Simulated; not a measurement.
# YPd2Si2, PBE: a self-consistent calculation at fixed positions

Program: an electronic-structure code (development build), plane waves with its own PAW datasets. The cell matches entry 1539347 of the Crystallography Open Database, at 1.030 times its volume per atom.

## Input

Lengths are in Å, energies in eV and positions fractional. Keys for the starting density, mixing and convergence are left out.

```yaml
crystal:
  lattice:
    - [0.0, 4.165719, 0.0]
    - [4.165719, 0.0, 0.0]
    - [2.08286, 2.08286, -4.969577]
  atoms:
    - { symbol: "Y", position: [0.0, 0.0, 0.0] }
    - { symbol: Pd, position: [0.75, 0.25, 0.5] }
    - { symbol: Pd, position: [0.25, 0.75, 0.5] }
    - { symbol: Si, position: [0.375, 0.375, 0.25] }
    - { symbol: Si, position: [0.625, 0.625, 0.75] }
kpoints:
  mp_grid: { grid: [5, 5, 4], shift: [0.5, 0.5, 0.5] }
magnetization:
  spin_polarized: false
scf:
  occupations: { method: fermi_dirac }
  lower_state_search: "off"
hamiltonian:
  pseudopotentials: { kind: paw }
  xc: pbe
basis:
  ecutwfc: 420
```

## Result

- Free energy: -19070.6893 eV per cell, -3814.1379 eV per atom (its zero depends on the PAW datasets)
- Energy extrapolated to zero smearing: -19070.6441 eV per cell
- Valence electrons: 55
- k-points at the start of the run: 30
- Spin: not polarised

Electrons near each atom are the smooth valence density's integral over a sphere (radii in Å: Y 1.40, Pd 1.40, Si 1.40). The spheres may overlap, only waves up to 11 Å⁻¹ are summed, and the values aren't ionic charges.

| Atom | Electrons |
|---|---|
| Y 1 | 8.80 |
| Pd 2 | 17.60 |
| Pd 3 | 17.60 |
| Si 4 | 3.68 |
| Si 5 | 3.68 |

Long-wave Fourier components of the smooth valence density, as its integral over the cell times exp(-iG·r), in electrons:

| h k l | d, Å | Re | Im |
|---|---|---|---|
| 0 0 1 | 4.970 | -22.4 | 0.00 |
| 0 1 0 | 3.842 | 4.05 | 0.00 |
| 0 1 1 | 3.842 | 4.05 | 0.00 |
| 1 0 0 | 3.842 | 4.05 | 0.00 |
| 1 0 1 | 3.842 | 4.05 | 0.00 |
| 1 1 1 | 2.946 | -15.9 | 0.00 |
| 1 -1 0 | 2.946 | -15.9 | 0.00 |
| 0 1 2 | 2.593 | 5.20 | 0.00 |
| 0 1 -1 | 2.593 | 5.20 | 0.00 |
| 1 0 2 | 2.593 | 5.20 | 0.00 |
| 1 0 -1 | 2.593 | 5.20 | 0.00 |
| 1 1 0 | 2.534 | 24.1 | 0.00 |
| 1 1 2 | 2.534 | 24.1 | 0.00 |
| 1 -1 1 | 2.534 | 24.1 | 0.00 |

This state isn't known to be the ground state.
